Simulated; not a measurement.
# Cl12Hf2Ni2, PBE: a self-consistent calculation at fixed positions

Program: an electronic-structure code (development build), plane waves with its own PAW datasets. The cell is a known structure type with other elements put in, then strained and with its atoms displaced. It was generated, and needn't be a real material.

## Input

Lengths are in Å, energies in eV and positions fractional. Keys for the starting density, mixing and convergence are left out.

```yaml
crystal:
  lattice:
    - [3.202011, 5.490233, -0.013026]
    - [-3.064715, 5.410965, 0.059586]
    - [-0.136325, 0.050468, 11.874774]
  atoms:
    - { symbol: Cl, position: [0.340569, 0.027579, 0.62927] }
    - { symbol: Cl, position: [0.681568, 0.3564, 0.6265] }
    - { symbol: Cl, position: [0.94642, 0.703593, 0.620163] }
    - { symbol: Cl, position: [0.665637, 0.012579, 0.873865] }
    - { symbol: Cl, position: [0.000925, 0.323614, 0.872979] }
    - { symbol: Cl, position: [0.355401, 0.664479, 0.864389] }
    - { symbol: Cl, position: [0.620349, 0.03943, 0.382982] }
    - { symbol: Cl, position: [0.247714, 0.674626, 0.374631] }
    - { symbol: Cl, position: [0.034369, 0.295706, 0.350065] }
    - { symbol: Cl, position: [0.275403, 0.07145, 0.143789] }
    - { symbol: Cl, position: [0.978747, 0.691712, 0.150421] }
    - { symbol: Cl, position: [0.70536, 0.304052, 0.123973] }
    - { symbol: Hf, position: [0.683968, 0.679091, 0.748974] }
    - { symbol: Hf, position: [0.304593, 0.369997, 0.249213] }
    - { symbol: Ni, position: [0.999888, 0.009194, 0.746467] }
    - { symbol: Ni, position: [0.018545, 0.962874, 0.26066] }
kpoints:
  mp_grid: { grid: [4, 4, 2], shift: [0.5, 0.0, 0.0] }
magnetization:
  spin_polarized: false
scf:
  occupations: { method: fermi_dirac }
  lower_state_search: "off"
hamiltonian:
  pseudopotentials: { kind: paw }
  xc: pbe
basis:
  ecutwfc: 420
```

## Result

- Free energy: -56094.4773 eV per cell, -3505.9048 eV per atom (its zero depends on the PAW datasets)
- Energy extrapolated to zero smearing: -56094.2237 eV per cell
- Valence electrons: 172
- k-points at the start of the run: 16
- Spin: not polarised

Electrons near each atom are the smooth valence density's integral over a sphere (radii in Å: Cl 1.28, Hf 1.40, Ni 1.38). The spheres may overlap, only waves up to 11 Å⁻¹ are summed, and the values aren't ionic charges.

| Atom | Electrons |
|---|---|
| Cl 1 | 6.17 |
| Cl 2 | 6.21 |
| Cl 3 | 6.27 |
| Cl 4 | 6.18 |
| Cl 5 | 6.19 |
| Cl 6 | 6.19 |
| Cl 7 | 6.19 |
| Cl 8 | 6.40 |
| Cl 9 | 6.31 |
| Cl 10 | 6.30 |
| Cl 11 | 6.31 |
| Cl 12 | 6.14 |
| Hf 13 | 23.86 |
| Hf 14 | 24.18 |
| Ni 15 | 17.01 |
| Ni 16 | 17.57 |

Long-wave Fourier components of the smooth valence density, as its integral over the cell times exp(-iG·r), in electrons:

| h k l | d, Å | Re | Im |
|---|---|---|---|
| 0 0 1 | 11.872 | -2.77 | -1.14 |
| 0 0 2 | 5.936 | -83.8 | 1.09 |
| 1 0 0 | 5.491 | 19.5 | -2.17 |
| 1 1 0 | 5.449 | 5.30 | 4.72 |
| 0 1 0 | 5.372 | 10.3 | 1.56 |
| 1 0 -1 | 5.014 | 45.5 | 7.76 |
| 1 1 1 | 4.969 | 41.8 | -5.57 |
| 1 0 1 | 4.954 | -46.3 | -5.18 |
| 0 1 1 | 4.940 | -35.4 | 2.12 |
| 1 1 -1 | 4.936 | -40.1 | 0.68 |
| 0 1 -1 | 4.850 | 31.2 | -7.42 |
| 1 0 -2 | 4.063 | -22.3 | 5.10 |
| 0 1 2 | 4.032 | -7.47 | -4.17 |
| 1 1 2 | 4.032 | -9.26 | 1.13 |

This state isn't known to be the ground state.
